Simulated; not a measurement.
# BaCa2CoO5, r2SCAN: a self-consistent calculation at fixed positions

Program: an electronic-structure code (development build), plane waves with its own PAW datasets. The cell is a known structure type with other elements put in, at an estimated volume. It was generated, and needn't be a real material.

## Input

Lengths are in Å, energies in eV and positions fractional. Keys for the starting density, mixing and convergence are left out.

```yaml
crystal:
  lattice:
    - [0.0, 5.774944, 0.0]
    - [3.7372, 0.0, 0.0]
    - [1.8686, 2.887472, -5.715393]
  atoms:
    - { symbol: Ba, position: [0.0, 0.0, 0.0] }
    - { symbol: Ca, position: [0.7038, 0.2038, 0.5924] }
    - { symbol: Ca, position: [0.2962, 0.7962, 0.4076] }
    - { symbol: Co, position: [0.5, 0.5, 0.0] }
    - { symbol: O, position: [0.5, 0.0, 0.0] }
    - { symbol: O, position: [0.107, 0.348, 0.304] }
    - { symbol: O, position: [0.589, 0.348, 0.304] }
    - { symbol: O, position: [0.893, 0.652, 0.696] }
    - { symbol: O, position: [0.411, 0.652, 0.696] }
kpoints:
  mp_grid: { grid: [4, 5, 3], shift: [0.0, 0.5, 0.0] }
magnetization:
  spin_polarized: false
scf:
  occupations: { method: fermi_dirac }
  lower_state_search: "off"
hamiltonian:
  pseudopotentials: { kind: paw }
  xc: r2scan
basis:
  ecutwfc: 500
```

## Result

- Free energy: -17589.6637 eV per cell, -1954.4071 eV per atom (its zero depends on the PAW datasets)
- Energy extrapolated to zero smearing: -17589.5642 eV per cell
- Valence electrons: 77
- k-points at the start of the run: 31
- Spin: not polarised

Electrons near each atom are the smooth valence density's integral over a sphere (radii in Å: Ba 1.40, Ca 1.40, Co 1.39, O 0.95). The spheres may overlap, only waves up to 11 Å⁻¹ are summed, and the values aren't ionic charges.

| Atom | Electrons |
|---|---|
| Ba 1 | 7.33 |
| Ca 2 | 8.75 |
| Ca 3 | 8.75 |
| Co 4 | 16.87 |
| O 5 | 5.74 |
| O 6 | 5.60 |
| O 7 | 5.60 |
| O 8 | 5.60 |
| O 9 | 5.60 |

Long-wave Fourier components of the smooth valence density, as its integral over the cell times exp(-iG·r), in electrons:

| h k l | d, Å | Re | Im |
|---|---|---|---|
| 0 0 1 | 5.715 | 6.72 | 0.00 |
| 1 0 0 | 5.154 | -19.1 | 0.00 |
| 1 0 1 | 5.154 | -19.1 | 0.00 |
| 0 1 0 | 3.552 | -11.8 | 0.00 |
| 0 1 1 | 3.552 | -11.8 | 0.00 |
| 1 0 2 | 3.180 | -3.42 | 0.00 |
| 1 0 -1 | 3.180 | -3.42 | 0.00 |
| 1 1 1 | 3.138 | 0.94 | 0.00 |
| 1 -1 0 | 3.138 | 0.94 | 0.00 |
| 2 0 1 | 2.888 | 13.0 | 0.00 |
| 0 0 2 | 2.858 | 10.1 | 0.00 |
| 1 1 0 | 2.750 | 19.0 | 0.00 |
| 1 1 2 | 2.750 | 19.0 | 0.00 |
| 1 -1 1 | 2.750 | 19.0 | 0.00 |

This state isn't known to be the ground state.
